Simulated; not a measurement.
# NaBrB4, PBE: a self-consistent calculation at fixed positions

Program: an electronic-structure code (development build), plane waves with its own PAW datasets. The cell is a known structure type with other elements put in, at an estimated volume. It was generated, and needn't be a real material.

## Input

Lengths are in Å, energies in eV and positions fractional. Keys for the starting density, mixing and convergence are left out.

```yaml
crystal:
  lattice:
    - [0.0, 3.632454, 3.632454]
    - [3.632454, 0.0, 3.632454]
    - [3.632454, 3.632454, 0.0]
  atoms:
    - { symbol: Na, position: [0.5, 0.5, 0.5] }
    - { symbol: Br, position: [0.0, 0.0, 0.0] }
    - { symbol: B, position: [0.127, 0.127, 0.127] }
    - { symbol: B, position: [0.619, 0.127, 0.127] }
    - { symbol: B, position: [0.127, 0.127, 0.619] }
    - { symbol: B, position: [0.127, 0.619, 0.127] }
kpoints:
  mp_grid: { grid: [4, 4, 4], shift: [0.0, 0.0, 0.0] }
magnetization:
  spin_polarized: false
scf:
  occupations: { method: methfessel_paxton, width: 0.0216 }
  lower_state_search: "off"
hamiltonian:
  pseudopotentials: { kind: paw }
  xc: pbe
basis:
  ecutwfc: 420
```

## Result

- Free energy: -4869.5631 eV per cell, -811.5939 eV per atom (its zero depends on the PAW datasets)
- Energy extrapolated to zero smearing: -4869.5628 eV per cell
- Valence electrons: 28
- k-points at the start of the run: 8
- Spin: not polarised

Electrons near each atom are the smooth valence density's integral over a sphere (radii in Å: Na 1.40, Br 1.40, B 1.15). The spheres may overlap, only waves up to 11 Å⁻¹ are summed, and the values aren't ionic charges.

| Atom | Electrons |
|---|---|
| Na 1 | 8.25 |
| Br 2 | 8.45 |
| B 3 | 3.07 |
| B 4 | 3.07 |
| B 5 | 3.07 |
| B 6 | 3.07 |

Long-wave Fourier components of the smooth valence density, as its integral over the cell times exp(-iG·r), in electrons:

| h k l | d, Å | Re | Im |
|---|---|---|---|
| 0 0 1 | 4.194 | -0.61 | -2.91 |
| 0 1 0 | 4.194 | -0.61 | -2.91 |
| 1 0 0 | 4.194 | -0.61 | -2.91 |
| 1 1 1 | 4.194 | -0.61 | 2.91 |
| 0 1 1 | 3.632 | 10.5 | 0.00 |
| 1 0 1 | 3.632 | 10.5 | 0.00 |
| 1 1 0 | 3.632 | 10.5 | 0.00 |
| 0 1 -1 | 2.568 | 8.07 | 0.00 |
| 1 0 -1 | 2.568 | 8.07 | 0.00 |
| 1 1 2 | 2.568 | 8.07 | 0.00 |
| 1 2 1 | 2.568 | 8.07 | 0.00 |
| 1 -1 0 | 2.568 | 8.07 | 0.00 |
| 2 1 1 | 2.568 | 8.07 | 0.00 |
| 0 1 2 | 2.191 | -5.35 | -1.01 |

This state isn't known to be the ground state.
